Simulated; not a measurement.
# Ni2F6Cs2, PBE: a self-consistent calculation at fixed positions

Program: an electronic-structure code (development build), plane waves with its own PAW datasets. The cell is a known structure type with other elements put in, at an estimated volume. It was generated, and needn't be a real material.

## Input

Lengths are in Å, energies in eV and positions fractional. Keys for the starting density, mixing and convergence are left out.

```yaml
crystal:
  lattice:
    - [3.93953859, 0.0, 0.0]
    - [0.0, 3.93953859, 0.0]
    - [0.0, 0.0, 7.87907717]
  atoms:
    - { symbol: Ni, position: [0.0, 0.0, 0.0], spin: 2.0 }
    - { symbol: Ni, position: [0.0, 0.0, 0.5], spin: 2.0 }
    - { symbol: F, position: [0.5, 0.0, 0.0] }
    - { symbol: F, position: [0.5, 0.0, 0.5] }
    - { symbol: F, position: [0.0, 0.5, 0.0] }
    - { symbol: F, position: [0.0, 0.5, 0.5] }
    - { symbol: F, position: [0.0, 0.0, 0.25] }
    - { symbol: F, position: [0.0, 0.0, 0.75] }
    - { symbol: Cs, position: [0.5, 0.5, 0.25] }
    - { symbol: Cs, position: [0.5, 0.5, 0.75] }
kpoints:
  mp_grid: { grid: [5, 5, 3], shift: [0.0, 0.0, 0.5] }
magnetization:
  spin_polarized: true
scf:
  occupations: { method: fermi_dirac, width: 0.0365 }
hamiltonian:
  pseudopotentials: { kind: paw }
  xc: pbe
basis:
  ecutwfc: 420
```

## Result

- Free energy: -27873.2253 eV per cell, -2787.3225 eV per atom (its zero depends on the PAW datasets)
- Energy extrapolated to zero smearing: -27873.2253 eV per cell
- Valence electrons: 96
- k-points at the start of the run: 38 (the crystal's symmetry wasn't imposed)
- Spin: collinear
- Total spin moment of the cell: about 0.0 μB

Electrons near each atom are the smooth valence density's integral over a sphere (radii in Å: Ni 1.38, F 0.96, Cs 1.40). The spheres may overlap, only waves up to 11 Å⁻¹ are summed, and the values aren't ionic charges. The spin moments are the program's own, from other spheres that don't overlap.

| Atom | Electrons | Spin moment, μB |
|---|---|---|
| Ni 1 | 17.90 | -1.61 |
| Ni 2 | 17.90 | 1.61 |
| F 3 | 6.77 | -0.08 |
| F 4 | 6.77 | 0.08 |
| F 5 | 6.77 | -0.08 |
| F 6 | 6.77 | 0.08 |
| F 7 | 6.76 | 0.00 |
| F 8 | 6.76 | 0.00 |
| Cs 9 | 6.84 | 0.00 |
| Cs 10 | 6.84 | 0.00 |

Long-wave Fourier components of the smooth valence density, as the integral over the cell of the density times exp(-iG·r), in electrons:

| h k l | d, Å | Re | Im |
|---|---|---|---|
| 0 1 0 | 3.939 | 32.6 | 0.00 |
| 1 0 0 | 3.939 | 32.6 | 0.00 |
| 0 0 2 | 3.939 | 32.6 | 0.00 |
| 1 1 0 | 2.786 | 20.5 | 0.00 |
| 1 -1 0 | 2.786 | 20.5 | 0.00 |
| 0 1 2 | 2.786 | 20.5 | 0.00 |
| 0 1 -2 | 2.786 | 20.5 | 0.00 |
| 1 0 2 | 2.786 | 20.5 | 0.00 |
| 1 0 -2 | 2.786 | 20.5 | 0.00 |
| 1 1 2 | 2.275 | -6.76 | 0.00 |
| 1 1 -2 | 2.275 | -6.76 | 0.00 |
| 1 -1 2 | 2.275 | -6.76 | 0.00 |
| 1 -1 -2 | 2.275 | -6.76 | 0.00 |
| 0 2 0 | 1.970 | 45.4 | 0.00 |

This state isn't known to be the ground state.
